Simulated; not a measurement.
# HfAs2, a composed functional: a self-consistent calculation at fixed positions

Program: an electronic-structure code (development build), plane waves with its own PAW datasets. The cell is a known structure type with other elements put in, at an estimated volume. It was generated, and needn't be a real material.

## Input

Lengths are in Å, energies in eV and positions fractional. Keys for the starting density, mixing and convergence are left out.

```yaml
crystal:
  lattice:
    - [4.238748, 0.0, 0.0]
    - [-2.119374, 3.670867, 0.0]
    - [0.0, 0.0, 4.080111]
  atoms:
    - { symbol: Hf, position: [0.0, 0.0, 0.0] }
    - { symbol: As, position: [0.3333, 0.6667, 0.5] }
    - { symbol: As, position: [0.6666, 0.3333, 0.5] }
kpoints:
  mp_grid: { grid: [5, 5, 5], shift: [0.0, 0.0, 0.0] }
magnetization:
  spin_polarized: false
scf:
  occupations: { method: fermi_dirac }
  lower_state_search: "off"
hamiltonian:
  pseudopotentials: { kind: paw }
  xc:
    exchange: { pbe: { weight: 1.0, kappa: 0.92, mu: 0.2008 } }
    correlation: lda
basis:
  ecutwfc: 420
```

## Result

- Free energy: -25550.0121 eV per cell, -8516.6707 eV per atom (its zero depends on the PAW datasets)
- Energy extrapolated to zero smearing: -25549.9702 eV per cell
- Valence electrons: 56
- k-points at the start of the run: 27
- Spin: not polarised

Electrons near each atom are the smooth valence density's integral over a sphere (radii in Å: Hf 1.40, As 1.40). The spheres may overlap, only waves up to 11 Å⁻¹ are summed, and the values aren't ionic charges.

| Atom | Electrons |
|---|---|
| Hf 1 | 23.69 |
| As 2 | 14.31 |
| As 3 | 14.31 |

Long-wave Fourier components of the smooth valence density, as its integral over the cell times exp(-iG·r), in electrons:

| h k l | d, Å | Re | Im |
|---|---|---|---|
| 0 0 1 | 4.080 | -3.37 | 0.00 |
| 0 1 0 | 3.671 | 8.10 | 0.00 |
| 1 0 0 | 3.671 | 8.09 | 0.00 |
| 1 -1 0 | 3.671 | 8.09 | 0.00 |
| 0 1 1 | 2.729 | 25.6 | 0.00 |
| 0 1 -1 | 2.729 | 25.6 | 0.00 |
| 1 0 1 | 2.729 | 25.6 | 0.00 |
| 1 0 -1 | 2.729 | 25.6 | 0.00 |
| 1 -1 1 | 2.729 | 25.6 | 0.00 |
| 1 -1 -1 | 2.729 | 25.6 | 0.00 |
| 1 1 0 | 2.119 | 28.2 | 0.00 |
| 1 -2 0 | 2.119 | 28.2 | 0.00 |
| 2 -1 0 | 2.119 | 28.2 | 0.01 |
| 0 0 2 | 2.040 | 26.9 | 0.00 |

This state isn't known to be the ground state.
